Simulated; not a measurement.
# Pb4Te4Pt6, r2SCAN: a self-consistent calculation at fixed positions

Program: an electronic-structure code (development build), plane waves with its own PAW datasets. The cell is a known structure type with other elements put in, at an estimated volume. It was generated, and needn't be a real material.

## Input

Lengths are in Å, energies in eV and positions fractional. Keys for the starting density, mixing and convergence are left out.

```yaml
crystal:
  lattice:
    - [8.768259, 0.0, 0.0]
    - [0.0, 6.054983, 0.0]
    - [0.0, 0.0, 6.441647]
  atoms:
    - { symbol: Pb, position: [0.25, 0.75, 0.8069] }
    - { symbol: Pb, position: [0.75, 0.25, 0.1931] }
    - { symbol: Pb, position: [0.25, 0.25, 0.2571] }
    - { symbol: Pb, position: [0.75, 0.75, 0.7429] }
    - { symbol: Te, position: [0.9558, 0.25, 0.6656] }
    - { symbol: Te, position: [0.5442, 0.25, 0.6656] }
    - { symbol: Te, position: [0.4558, 0.75, 0.3344] }
    - { symbol: Te, position: [0.0442, 0.75, 0.3344] }
    - { symbol: Pt, position: [0.25, 0.25, 0.7826] }
    - { symbol: Pt, position: [0.75, 0.75, 0.2174] }
    - { symbol: Pt, position: [0.0, 0.0, 0.0] }
    - { symbol: Pt, position: [0.5, 0.5, 0.0] }
    - { symbol: Pt, position: [0.5, 0.0, 0.0] }
    - { symbol: Pt, position: [0.0, 0.5, 0.0] }
kpoints:
  mp_grid: { grid: [2, 3, 3], shift: [0.0, 0.5, 0.0] }
magnetization:
  spin_polarized: false
scf:
  occupations: { method: fermi_dirac }
  lower_state_search: "off"
hamiltonian:
  pseudopotentials: { kind: paw }
  xc: r2scan
basis:
  ecutwfc: 500
```

## Result

- Free energy: -150887.8075 eV per cell, -10777.7005 eV per atom (its zero depends on the PAW datasets)
- Energy extrapolated to zero smearing: -150887.7437 eV per cell
- Valence electrons: 228
- k-points at the start of the run: 8
- Spin: not polarised

Electrons near each atom are the smooth valence density's integral over a sphere (radii in Å: Pb 1.40, Te 1.40, Pt 1.40). The spheres may overlap, only waves up to 11 Å⁻¹ are summed, and the values aren't ionic charges.

| Atom | Electrons |
|---|---|
| Pb 1 | 11.96 |
| Pb 2 | 11.96 |
| Pb 3 | 11.89 |
| Pb 4 | 11.89 |
| Te 5 | 14.16 |
| Te 6 | 14.16 |
| Te 7 | 14.16 |
| Te 8 | 14.16 |
| Pt 9 | 16.95 |
| Pt 10 | 16.95 |
| Pt 11 | 17.01 |
| Pt 12 | 17.01 |
| Pt 13 | 17.01 |
| Pt 14 | 17.01 |

Long-wave Fourier components of the smooth valence density, as its integral over the cell times exp(-iG·r), in electrons:

| h k l | d, Å | Re | Im |
|---|---|---|---|
| 0 0 1 | 6.442 | 49.7 | 0.00 |
| 1 0 1 | 5.191 | 15.9 | 0.00 |
| 1 0 -1 | 5.191 | -15.9 | 0.00 |
| 1 1 0 | 4.982 | -15.7 | 0.00 |
| 1 -1 0 | 4.982 | 15.7 | 0.00 |
| 0 1 1 | 4.412 | 30.4 | 0.00 |
| 0 1 -1 | 4.412 | -30.4 | 0.00 |
| 2 0 0 | 4.384 | 29.0 | 0.00 |
| 1 1 1 | 3.941 | -4.31 | 0.00 |
| 1 1 -1 | 3.941 | -4.31 | 0.00 |
| 1 -1 1 | 3.941 | 4.31 | 0.00 |
| 1 -1 -1 | 3.941 | 4.31 | 0.00 |
| 2 0 1 | 3.624 | 21.5 | 0.00 |
| 2 0 -1 | 3.624 | 21.5 | 0.00 |

This state isn't known to be the ground state.
